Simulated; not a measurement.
# Ta2Gd2Zn2Te6, PBE: a self-consistent calculation at fixed positions

Program: an electronic-structure code (development build), plane waves with its own PAW datasets. The cell is a known structure type with other elements put in, then strained and with its atoms displaced. It was generated, and needn't be a real material.

## Input

Lengths are in Å, energies in eV and positions fractional. Keys for the starting density, mixing and convergence are left out.

```yaml
crystal:
  lattice:
    - [4.24862, 0.014311, 0.000678]
    - [2.097634, -7.685355, 0.045437]
    - [-0.001799, 0.064221, -11.162834]
  atoms:
    - { symbol: Ta, position: [0.7694, 0.494313, 0.768501] }
    - { symbol: Ta, position: [0.230539, 0.489775, 0.230208] }
    - { symbol: Gd, position: [0.988292, 0.003602, 0.997993] }
    - { symbol: Gd, position: [0.000474, 0.004958, 0.490483] }
    - { symbol: Zn, position: [0.50712, 0.091208, 0.748295] }
    - { symbol: Zn, position: [0.562307, 0.919691, 0.243626] }
    - { symbol: Te, position: [0.419372, 0.238841, 0.941187] }
    - { symbol: Te, position: [0.679186, 0.726068, 0.433287] }
    - { symbol: Te, position: [0.59784, 0.732499, 0.062077] }
    - { symbol: Te, position: [0.403712, 0.252476, 0.565136] }
    - { symbol: Te, position: [0.081997, 0.872848, 0.737444] }
    - { symbol: Te, position: [0.978425, 0.118633, 0.246249] }
kpoints:
  mp_grid: { grid: [5, 3, 2], shift: [0.0, 0.5, 0.5] }
magnetization:
  spin_polarized: false
scf:
  occupations: { method: fermi_dirac }
  lower_state_search: "off"
hamiltonian:
  pseudopotentials: { kind: paw }
  xc: pbe
basis:
  ecutwfc: 420
```

## Result

- Free energy: -87028.7983 eV per cell, -7252.3999 eV per atom (its zero depends on the PAW datasets)
- Energy extrapolated to zero smearing: -87027.7684 eV per cell
- Valence electrons: 182
- k-points at the start of the run: 15
- Spin: not polarised

Electrons near each atom are the smooth valence density's integral over a sphere (radii in Å: Ta 1.40, Gd 1.40, Zn 1.40, Te 1.40). The spheres may overlap, only waves up to 11 Å⁻¹ are summed, and the values aren't ionic charges.

| Atom | Electrons |
|---|---|
| Ta 1 | 10.55 |
| Ta 2 | 10.58 |
| Gd 3 | 16.03 |
| Gd 4 | 15.99 |
| Zn 5 | 11.56 |
| Zn 6 | 11.46 |
| Te 7 | 14.27 |
| Te 8 | 14.12 |
| Te 9 | 14.15 |
| Te 10 | 14.23 |
| Te 11 | 14.19 |
| Te 12 | 14.28 |

Long-wave Fourier components of the smooth valence density, as its integral over the cell times exp(-iG·r), in electrons:

| h k l | d, Å | Re | Im |
|---|---|---|---|
| 0 0 1 | 11.162 | 2.84 | -1.25 |
| 0 1 0 | 7.692 | 46.7 | -2.31 |
| 0 1 -1 | 6.368 | -14.1 | -0.74 |
| 0 1 1 | 6.300 | 11.7 | -0.68 |
| 0 0 2 | 5.581 | -0.28 | -2.04 |
| 0 1 -2 | 4.543 | 8.66 | -0.07 |
| 0 1 2 | 4.493 | 8.69 | -0.55 |
| 1 0 0 | 4.103 | -3.10 | 5.87 |
| 1 1 0 | 4.088 | -1.13 | 3.98 |
| 1 0 1 | 3.854 | 0.07 | -5.51 |
| 1 0 -1 | 3.847 | -10.7 | 3.50 |
| 0 2 0 | 3.846 | 6.67 | -7.39 |
| 1 1 -1 | 3.843 | 16.0 | -7.18 |
| 1 1 1 | 3.834 | -11.4 | 2.08 |

This state isn't known to be the ground state.
